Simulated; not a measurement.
# NNa3, PBE: a self-consistent calculation at fixed positions

Program: an electronic-structure code (development build), plane waves with its own PAW datasets. The cell is strained, with displaced atoms. It was generated, and needn't be a real material.

## Input

Lengths are in Å, energies in eV and positions fractional. Keys for the starting density, mixing and convergence are left out.

```yaml
crystal:
  lattice:
    - [4.840257, 0.033946, -0.122705]
    - [0.033946, 4.665123, 0.08764]
    - [-0.122705, 0.08764, 4.689612]
  atoms:
    - { symbol: "N", position: [0.013026, 0.002462, 0.998705] }
    - { symbol: Na, position: [0.506755, 0.993982, 0.024867] }
    - { symbol: Na, position: [0.99258, 0.505251, 0.995563] }
    - { symbol: Na, position: [0.985236, 0.980481, 0.495101] }
kpoints:
  mp_grid: { grid: [4, 4, 4], shift: [0.5, 0.0, 0.5] }
magnetization:
  spin_polarized: false
scf:
  occupations: { method: fermi_dirac }
  lower_state_search: "off"
hamiltonian:
  pseudopotentials: { kind: paw }
  xc: pbe
basis:
  ecutwfc: 420
```

## Result

- Free energy: -4842.2536 eV per cell, -1210.5634 eV per atom (its zero depends on the PAW datasets)
- Energy extrapolated to zero smearing: -4842.2381 eV per cell
- Valence electrons: 32
- k-points at the start of the run: 32
- Spin: not polarised

Electrons near each atom are the smooth valence density's integral over a sphere (radii in Å: N 1.02, Na 1.40). The spheres may overlap, only waves up to 11 Å⁻¹ are summed, and the values aren't ionic charges.

| Atom | Electrons |
|---|---|
| N 1 | 4.54 |
| Na 2 | 8.34 |
| Na 3 | 8.41 |
| Na 4 | 8.40 |

Long-wave Fourier components of the smooth valence density, as its integral over the cell times exp(-iG·r), in electrons:

| h k l | d, Å | Re | Im |
|---|---|---|---|
| 1 0 0 | 4.835 | 12.4 | 1.00 |
| 0 0 1 | 4.683 | 12.3 | -1.17 |
| 0 1 0 | 4.662 | 12.3 | 1.40 |
| 1 0 -1 | 3.454 | -2.98 | -1.43 |
| 1 1 0 | 3.383 | -3.23 | 1.06 |
| 0 1 1 | 3.369 | -3.02 | -1.86 |
| 1 -1 0 | 3.330 | -3.04 | -0.45 |
| 1 0 1 | 3.280 | -2.93 | 0.75 |
| 0 1 -1 | 3.243 | -3.19 | 1.03 |
| 1 -1 -1 | 2.798 | -16.2 | -0.67 |
| 1 1 -1 | 2.753 | -16.0 | -2.38 |
| 1 1 1 | 2.731 | -15.9 | -1.07 |
| 1 -1 1 | 2.636 | -15.8 | 0.62 |
| 2 0 0 | 2.417 | 20.5 | 0.75 |

This state isn't known to be the ground state.
